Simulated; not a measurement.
# H2Y2C, r2SCAN: a self-consistent calculation at fixed positions

Program: an electronic-structure code (development build), plane waves with its own PAW datasets. The cell is strained, with displaced atoms. It was generated, and needn't be a real material.

## Input

Lengths are in Å, energies in eV and positions fractional. Keys for the starting density, mixing and convergence are left out.

```yaml
crystal:
  lattice:
    - [1.86986, 3.167506, -0.026407]
    - [-1.904233, 3.187352, -0.008195]
    - [-0.029879, -0.032775, 6.055763]
  atoms:
    - { symbol: H, position: [0.336012, 0.311485, 0.612948] }
    - { symbol: H, position: [0.633334, 0.674838, 0.378931] }
    - { symbol: "Y", position: [0.303202, 0.334698, 0.198633] }
    - { symbol: "Y", position: [0.658225, 0.650398, 0.771295] }
    - { symbol: C, position: [0.996541, 0.994232, 0.017464] }
kpoints:
  mp_grid: { grid: [6, 6, 3], shift: [0.0, 0.5, 0.5] }
magnetization:
  spin_polarized: false
scf:
  occupations: { method: fermi_dirac }
  lower_state_search: "off"
hamiltonian:
  pseudopotentials: { kind: paw }
  xc: r2scan
basis:
  ecutwfc: 500
```

## Result

- Free energy: -8006.1133 eV per cell, -1601.2227 eV per atom (its zero depends on the PAW datasets)
- Energy extrapolated to zero smearing: -8006.1096 eV per cell
- Valence electrons: 28
- k-points at the start of the run: 54
- Spin: not polarised

Electrons near each atom are the smooth valence density's integral over a sphere (radii in Å: H 0.66, Y 1.40, C 1.06). The spheres may overlap, only waves up to 11 Å⁻¹ are summed, and the values aren't ionic charges.

| Atom | Electrons |
|---|---|
| H 1 | 0.68 |
| H 2 | 0.67 |
| Y 3 | 8.98 |
| Y 4 | 8.84 |
| C 5 | 3.73 |

Long-wave Fourier components of the smooth valence density, as its integral over the cell times exp(-iG·r), in electrons:

| h k l | d, Å | Re | Im |
|---|---|---|---|
| 0 0 1 | 6.055 | 6.33 | -0.12 |
| 0 1 0 | 3.260 | -4.23 | -0.23 |
| 1 0 0 | 3.229 | -3.24 | -0.66 |
| 1 1 0 | 3.177 | -3.76 | -0.92 |
| 0 0 2 | 3.028 | -6.73 | -2.31 |
| 0 1 1 | 2.874 | -5.47 | -1.43 |
| 0 1 -1 | 2.867 | 8.83 | 0.01 |
| 1 0 -1 | 2.866 | 10.0 | 0.50 |
| 1 0 1 | 2.833 | -5.52 | -2.11 |
| 1 1 -1 | 2.826 | -5.58 | -0.11 |
| 1 1 1 | 2.801 | 8.76 | 1.61 |
| 1 0 -2 | 2.224 | 7.83 | 0.04 |
| 0 1 2 | 2.222 | 1.21 | -0.11 |
| 0 1 -2 | 2.215 | 8.32 | -0.45 |

This state isn't known to be the ground state.
